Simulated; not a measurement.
# Bi2YO8C2, r2SCAN: a self-consistent calculation at fixed positions

Program: an electronic-structure code (development build), plane waves with its own PAW datasets. The cell is a crystal's, with a point defect. It was generated, and needn't be a real material.

## Input

Lengths are in Å, energies in eV and positions fractional. Keys for the starting density, mixing and convergence are left out.

```yaml
crystal:
  lattice:
    - [-0.016704, 3.758539, 0.002667]
    - [3.705471, -0.016699, -0.001136]
    - [1.847653, 1.863243, -10.714065]
  atoms:
    - { symbol: Bi, position: [0.691157, 0.682795, 0.619257] }
    - { symbol: Bi, position: [0.308031, 0.321074, 0.385567] }
    - { symbol: "Y", position: [0.478467, 0.491793, 0.011918] }
    - { symbol: O, position: [0.925561, 0.912251, 0.174298] }
    - { symbol: C, position: [0.081195, 0.089179, 0.820056] }
    - { symbol: O, position: [0.253242, 0.768422, 0.485991] }
    - { symbol: C, position: [0.751061, 0.24247, 0.505712] }
    - { symbol: O, position: [0.646318, 0.948813, 0.125139] }
    - { symbol: O, position: [0.238682, 0.935532, 0.123059] }
    - { symbol: O, position: [0.334184, 0.067189, 0.870051] }
    - { symbol: O, position: [0.776346, 0.026334, 0.882664] }
    - { symbol: O, position: [0.839422, 0.842573, 0.298978] }
    - { symbol: O, position: [0.123551, 0.151449, 0.694641] }
kpoints:
  mp_grid: { grid: [5, 5, 2], shift: [0.0, 0.5, 0.0] }
magnetization:
  spin_polarized: false
scf:
  occupations: { method: fermi_dirac, width: 0.0143 }
  lower_state_search: "off"
hamiltonian:
  pseudopotentials: { kind: paw }
  xc: r2scan
total_charge: -1
basis:
  ecutwfc: 500
```

## Result

- Free energy: -33697.9338 eV per cell, -2592.1488 eV per atom (its zero depends on the PAW datasets)
- Energy extrapolated to zero smearing: -33697.9312 eV per cell
- Valence electrons: 98
- k-points at the start of the run: 26
- Spin: not polarised

Electrons near each atom are the smooth valence density's integral over a sphere (radii in Å: Bi 1.40, Y 1.40, O 0.95, C 1.06). The spheres may overlap, only waves up to 11 Å⁻¹ are summed, and the values aren't ionic charges.

| Atom | Electrons |
|---|---|
| Bi 1 | 12.97 |
| Bi 2 | 13.08 |
| Y 3 | 9.00 |
| O 4 | 6.92 |
| C 5 | 6.56 |
| O 6 | 5.81 |
| C 7 | 3.89 |
| O 8 | 6.30 |
| O 9 | 6.44 |
| O 10 | 6.30 |
| O 11 | 6.20 |
| O 12 | 5.89 |
| O 13 | 5.92 |

Long-wave Fourier components of the smooth valence density, as its integral over the cell times exp(-iG·r), in electrons:

| h k l | d, Å | Re | Im |
|---|---|---|---|
| 0 0 1 | 10.715 | -3.42 | -2.66 |
| 0 0 2 | 5.357 | 6.05 | -2.70 |
| 1 0 0 | 3.703 | -5.30 | -1.65 |
| 1 0 1 | 3.701 | -6.60 | 1.75 |
| 0 1 1 | 3.652 | 17.5 | -1.66 |
| 0 1 0 | 3.651 | 16.5 | 3.37 |
| 0 0 3 | 3.572 | -2.33 | -2.31 |
| 1 0 -1 | 3.328 | -0.43 | 1.62 |
| 1 0 2 | 3.324 | -0.56 | -4.19 |
| 0 1 2 | 3.290 | 5.60 | -0.16 |
| 0 1 -1 | 3.288 | 7.76 | -0.37 |
| 1 0 -2 | 2.828 | -23.6 | -3.06 |
| 1 0 3 | 2.824 | -23.9 | 3.97 |
| 0 1 3 | 2.804 | -30.7 | -1.41 |

This state isn't known to be the ground state.
